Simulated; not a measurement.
# Tl2Ga2Se4, PBEsol: a self-consistent calculation at fixed positions

Program: an electronic-structure code (development build), plane waves with its own PAW datasets. The cell matches entry 7221239 of the Crystallography Open Database, at 0.990 times its volume per atom.

## Input

Lengths are in Å, energies in eV and positions fractional. Keys for the starting density, mixing and convergence are left out.

```yaml
crystal:
  lattice:
    - [0.0, 0.0, 6.394566]
    - [4.012423, -4.012423, 3.197283]
    - [4.012423, 4.012423, -3.197283]
  atoms:
    - { symbol: Tl, position: [0.25, 0.0, 0.0] }
    - { symbol: Tl, position: [0.75, 0.0, 0.0] }
    - { symbol: Ga, position: [0.75, 0.5, 0.5] }
    - { symbol: Ga, position: [0.25, 0.5, 0.5] }
    - { symbol: Se, position: [0.657, 0.5, 0.814] }
    - { symbol: Se, position: [0.157, 0.186, 0.5] }
    - { symbol: Se, position: [0.343, 0.5, 0.186] }
    - { symbol: Se, position: [0.843, 0.814, 0.5] }
kpoints:
  mp_grid: { grid: [4, 3, 3], shift: [0.0, 0.5, 0.5] }
magnetization:
  spin_polarized: false
scf:
  occupations: { method: cold, width: 0.2825 }
  lower_state_search: "off"
hamiltonian:
  pseudopotentials: { kind: paw }
  xc: pbesol
basis:
  ecutwfc: 420
```

## Result

- Free energy: -51778.7473 eV per cell, -6472.3434 eV per atom (its zero depends on the PAW datasets)
- Energy extrapolated to zero smearing: -51778.7473 eV per cell
- Valence electrons: 116
- k-points at the start of the run: 14
- Spin: not polarised

Electrons near each atom are the smooth valence density's integral over a sphere (radii in Å: Tl 1.40, Ga 1.40, Se 1.40). The spheres may overlap, only waves up to 11 Å⁻¹ are summed, and the values aren't ionic charges.

| Atom | Electrons |
|---|---|
| Tl 1 | 11.09 |
| Tl 2 | 11.09 |
| Ga 3 | 12.26 |
| Ga 4 | 12.26 |
| Se 5 | 15.06 |
| Se 6 | 15.06 |
| Se 7 | 15.06 |
| Se 8 | 15.06 |

Long-wave Fourier components of the smooth valence density, as its integral over the cell times exp(-iG·r), in electrons:

| h k l | d, Å | Re | Im |
|---|---|---|---|
| 0 0 1 | 5.674 | -19.0 | 0.00 |
| 0 1 0 | 5.674 | -19.0 | 0.00 |
| 0 1 1 | 4.012 | 18.4 | 0.00 |
| 0 1 -1 | 4.012 | 18.4 | 0.00 |
| 2 1 -1 | 3.197 | 12.3 | 0.00 |
| 1 0 1 | 3.130 | -34.4 | 0.00 |
| 1 0 -2 | 3.130 | 34.4 | 0.00 |
| 1 1 1 | 3.130 | 34.4 | 0.00 |
| 1 1 -2 | 3.130 | -34.4 | 0.00 |
| 1 2 0 | 3.130 | -34.4 | 0.00 |
| 1 2 -1 | 3.130 | 34.4 | 0.00 |
| 1 -1 0 | 3.130 | 34.4 | 0.00 |
| 1 -1 -1 | 3.130 | -34.4 | 0.00 |
| 0 0 2 | 2.837 | 36.7 | 0.00 |

This state isn't known to be the ground state.
